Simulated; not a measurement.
# Te4K4H4, RPBE: a self-consistent calculation at fixed positions

Program: an electronic-structure code (development build), plane waves with its own PAW datasets. The cell is a known structure type with other elements put in, at an estimated volume. It was generated, and needn't be a real material.

## Input

Lengths are in Å, energies in eV and positions fractional. Keys for the starting density, mixing and convergence are left out.

```yaml
crystal:
  lattice:
    - [8.244678, 0.0, 0.0]
    - [0.0, 4.925503, 0.0]
    - [0.0, 0.0, 8.954104]
  atoms:
    - { symbol: Te, position: [0.2486, 0.25, 0.8934] }
    - { symbol: Te, position: [0.2514, 0.75, 0.3934] }
    - { symbol: Te, position: [0.7486, 0.25, 0.6066] }
    - { symbol: Te, position: [0.7514, 0.75, 0.1066] }
    - { symbol: K, position: [0.0134, 0.25, 0.1947] }
    - { symbol: K, position: [0.4866, 0.75, 0.6947] }
    - { symbol: K, position: [0.5134, 0.25, 0.3053] }
    - { symbol: K, position: [0.9866, 0.75, 0.8053] }
    - { symbol: H, position: [0.1567, 0.25, 0.5751] }
    - { symbol: H, position: [0.3433, 0.75, 0.0751] }
    - { symbol: H, position: [0.6567, 0.25, 0.9249] }
    - { symbol: H, position: [0.8433, 0.75, 0.4249] }
kpoints:
  mp_grid: { grid: [3, 4, 2], shift: [0.5, 0.5, 0.0] }
magnetization:
  spin_polarized: false
scf:
  occupations: { method: fermi_dirac, width: 0.0404 }
  lower_state_search: "off"
hamiltonian:
  pseudopotentials: { kind: paw }
  xc: rpbe
basis:
  ecutwfc: 420
```

## Result

- Free energy: -34184.5469 eV per cell, -2848.7122 eV per atom (its zero depends on the PAW datasets)
- Energy extrapolated to zero smearing: -34184.5352 eV per cell
- Valence electrons: 104
- k-points at the start of the run: 8
- Spin: not polarised

Electrons near each atom are the smooth valence density's integral over a sphere (radii in Å: Te 1.40, K 1.40, H 0.66). The spheres may overlap, only waves up to 11 Å⁻¹ are summed, and the values aren't ionic charges.

| Atom | Electrons |
|---|---|
| Te 1 | 14.00 |
| Te 2 | 14.00 |
| Te 3 | 14.00 |
| Te 4 | 14.00 |
| K 5 | 7.85 |
| K 6 | 7.85 |
| K 7 | 7.85 |
| K 8 | 7.85 |
| H 9 | 0.43 |
| H 10 | 0.43 |
| H 11 | 0.43 |
| H 12 | 0.43 |

Long-wave Fourier components of the smooth valence density, as its integral over the cell times exp(-iG·r), in electrons:

| h k l | d, Å | Re | Im |
|---|---|---|---|
| 1 0 1 | 6.065 | 8.74 | 0.00 |
| 1 0 -1 | 6.065 | 8.74 | 0.00 |
| 0 0 2 | 4.477 | -6.94 | 0.00 |
| 0 1 1 | 4.316 | 7.35 | 0.00 |
| 0 1 -1 | 4.316 | -7.35 | 0.00 |
| 2 0 0 | 4.122 | -23.3 | 0.00 |
| 1 0 2 | 3.934 | 41.4 | 0.00 |
| 1 0 -2 | 3.934 | -41.4 | 0.00 |
| 1 1 1 | 3.824 | -33.7 | 0.00 |
| 1 1 -1 | 3.824 | -33.7 | 0.00 |
| 1 -1 1 | 3.824 | 33.7 | 0.00 |
| 1 -1 -1 | 3.824 | 33.7 | 0.00 |
| 2 0 1 | 3.745 | -2.14 | 0.00 |
| 2 0 -1 | 3.745 | 2.14 | 0.00 |

This state isn't known to be the ground state.
